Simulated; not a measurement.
# I2N2Ca3, r2SCAN: a self-consistent calculation at fixed positions

Program: an electronic-structure code (development build), plane waves with its own PAW datasets. The cell is a crystal's, with a point defect. It was generated, and needn't be a real material.

## Input

Lengths are in Å, energies in eV and positions fractional. Keys for the starting density, mixing and convergence are left out.

```yaml
crystal:
  lattice:
    - [1.915989, 3.39822, -0.019077]
    - [-1.875362, 3.374763, 0.015732]
    - [-0.199149, -0.011047, 22.005874]
  atoms:
    - { symbol: I, position: [0.415116, 0.322049, 0.744276] }
    - { symbol: I, position: [0.674881, 0.640519, 0.239552] }
    - { symbol: "N", position: [0.045071, 0.013741, 0.000609] }
    - { symbol: "N", position: [0.944174, 0.032567, 0.507617] }
    - { symbol: Ca, position: [0.400376, 0.365807, 0.076788] }
    - { symbol: Ca, position: [0.65975, 0.690928, 0.564949] }
    - { symbol: Ca, position: [0.282166, 0.346147, 0.426627] }
kpoints:
  mp_grid: { grid: [5, 6, 1], shift: [0.0, 0.5, 0.0] }
magnetization:
  spin_polarized: false
scf:
  occupations: { method: fermi_dirac, width: 0.1096 }
  lower_state_search: "off"
hamiltonian:
  pseudopotentials: { kind: paw }
  xc: r2scan
basis:
  ecutwfc: 500
```

## Result

- Free energy: -21289.0210 eV per cell, -3041.2887 eV per atom (its zero depends on the PAW datasets)
- Energy extrapolated to zero smearing: -21288.8759 eV per cell
- Valence electrons: 74
- k-points at the start of the run: 15
- Spin: not polarised

Electrons near each atom are the smooth valence density's integral over a sphere (radii in Å: I 1.40, N 1.02, Ca 1.40). The spheres may overlap, only waves up to 11 Å⁻¹ are summed, and the values aren't ionic charges.

| Atom | Electrons |
|---|---|
| I 1 | 14.91 |
| I 2 | 15.00 |
| N 3 | 4.24 |
| N 4 | 4.56 |
| Ca 5 | 8.28 |
| Ca 6 | 8.38 |
| Ca 7 | 8.28 |

Long-wave Fourier components of the smooth valence density, as its integral over the cell times exp(-iG·r), in electrons:

| h k l | d, Å | Re | Im |
|---|---|---|---|
| 0 0 1 | 22.003 | -8.56 | -4.74 |
| 0 0 2 | 11.002 | -5.15 | -10.7 |
| 0 0 3 | 7.334 | -5.04 | -8.20 |
| 0 0 4 | 5.501 | 32.4 | -2.71 |
| 0 0 5 | 4.401 | 4.00 | -2.51 |
| 0 0 6 | 3.667 | -31.6 | -11.9 |
| 1 1 0 | 3.386 | -5.17 | 5.57 |
| 1 1 -1 | 3.347 | 21.3 | -0.85 |
| 1 1 1 | 3.346 | -7.50 | 6.71 |
| 1 0 0 | 3.325 | -16.6 | 0.24 |
| 1 0 -1 | 3.296 | -9.24 | -1.20 |
| 0 1 0 | 3.291 | -13.8 | -6.22 |
| 1 0 1 | 3.280 | 8.54 | -6.79 |
| 0 1 1 | 3.262 | 12.8 | 1.46 |

This state isn't known to be the ground state.
